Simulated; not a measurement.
# Tb2Sb2Cd2Se6, PBE +U: a self-consistent calculation at fixed positions

Program: an electronic-structure code (development build), plane waves with its own PAW datasets. The cell is a known structure type with other elements put in, at an estimated volume. It was generated, and needn't be a real material.

## Input

Lengths are in Å, energies in eV and positions fractional. Keys for the starting density, mixing and convergence are left out.

```yaml
crystal:
  lattice:
    - [4.10858, 0.0, 0.0]
    - [2.05429, -7.63243, 0.0]
    - [0.0, 0.0, -10.711696]
  atoms:
    - { symbol: Tb, position: [0.0, 0.0, 0.0] }
    - { symbol: Tb, position: [0.0, 0.0, 0.5] }
    - { symbol: Sb, position: [0.74256, 0.51488, 0.75] }
    - { symbol: Sb, position: [0.25744, 0.48512, 0.25] }
    - { symbol: Cd, position: [0.45839, 0.08322, 0.75] }
    - { symbol: Cd, position: [0.54161, 0.91678, 0.25] }
    - { symbol: Se, position: [0.3793, 0.2414, 0.95402] }
    - { symbol: Se, position: [0.6207, 0.7586, 0.45402] }
    - { symbol: Se, position: [0.6207, 0.7586, 0.04598] }
    - { symbol: Se, position: [0.3793, 0.2414, 0.54598] }
    - { symbol: Se, position: [0.05984, 0.88032, 0.75] }
    - { symbol: Se, position: [0.94016, 0.11968, 0.25] }
kpoints:
  mp_grid: { grid: [5, 3, 2], shift: [0.0, 0.0, 0.0] }
magnetization:
  spin_polarized: false
scf:
  occupations: { method: fermi_dirac }
hamiltonian:
  pseudopotentials: { kind: paw }
  xc: pbe
  hubbard:
    projectors: all-electron-ortho-atomic
    sites: [{ species: Cd, l: d, u_eff: 2.59 }]
basis:
  ecutwfc: 420
```

## Result

- Free energy: -82175.6345 eV per cell, -6847.9695 eV per atom (its zero depends on the PAW datasets)
- Energy extrapolated to zero smearing: -82174.7214 eV per cell
- Valence electrons: 204
- k-points at the start of the run: 16
- Spin: not polarised

Electrons near each atom are the smooth valence density's integral over a sphere (radii in Å: Tb 1.40, Sb 1.40, Cd 1.40, Se 1.40). The spheres may overlap, only waves up to 11 Å⁻¹ are summed, and the values aren't ionic charges.

| Atom | Electrons |
|---|---|
| Tb 1 | 16.94 |
| Tb 2 | 16.94 |
| Sb 3 | 12.70 |
| Sb 4 | 12.70 |
| Cd 5 | 18.98 |
| Cd 6 | 18.98 |
| Se 7 | 15.05 |
| Se 8 | 15.05 |
| Se 9 | 15.05 |
| Se 10 | 15.05 |
| Se 11 | 15.12 |
| Se 12 | 15.12 |

Eigenvalues of the Hubbard occupation matrices (for one spin):

- Cd 5 4d: 0.99 0.99 0.99 1.00 1.00
- Cd 6 4d: 0.99 0.99 0.99 1.00 1.00

Long-wave Fourier components of the smooth valence density, as its integral over the cell times exp(-iG·r), in electrons:

| h k l | d, Å | Re | Im |
|---|---|---|---|
| 0 1 0 | 7.632 | 64.8 | 0.00 |
| 0 1 1 | 6.216 | 12.2 | 0.00 |
| 0 1 -1 | 6.216 | -12.2 | 0.00 |
| 0 0 2 | 5.356 | -8.50 | 0.00 |
| 0 1 2 | 4.384 | 6.49 | 0.00 |
| 0 1 -2 | 4.384 | 6.49 | 0.00 |
| 1 0 0 | 3.967 | -16.7 | 0.00 |
| 1 1 0 | 3.967 | -16.7 | 0.00 |
| 0 2 0 | 3.816 | 15.3 | 0.00 |
| 1 0 1 | 3.720 | 6.20 | 0.00 |
| 1 0 -1 | 3.720 | -6.20 | 0.00 |
| 1 1 1 | 3.720 | -6.20 | 0.00 |
| 1 1 -1 | 3.720 | 6.20 | 0.00 |
| 0 2 1 | 3.595 | 6.87 | 0.00 |

This state isn't known to be the ground state.
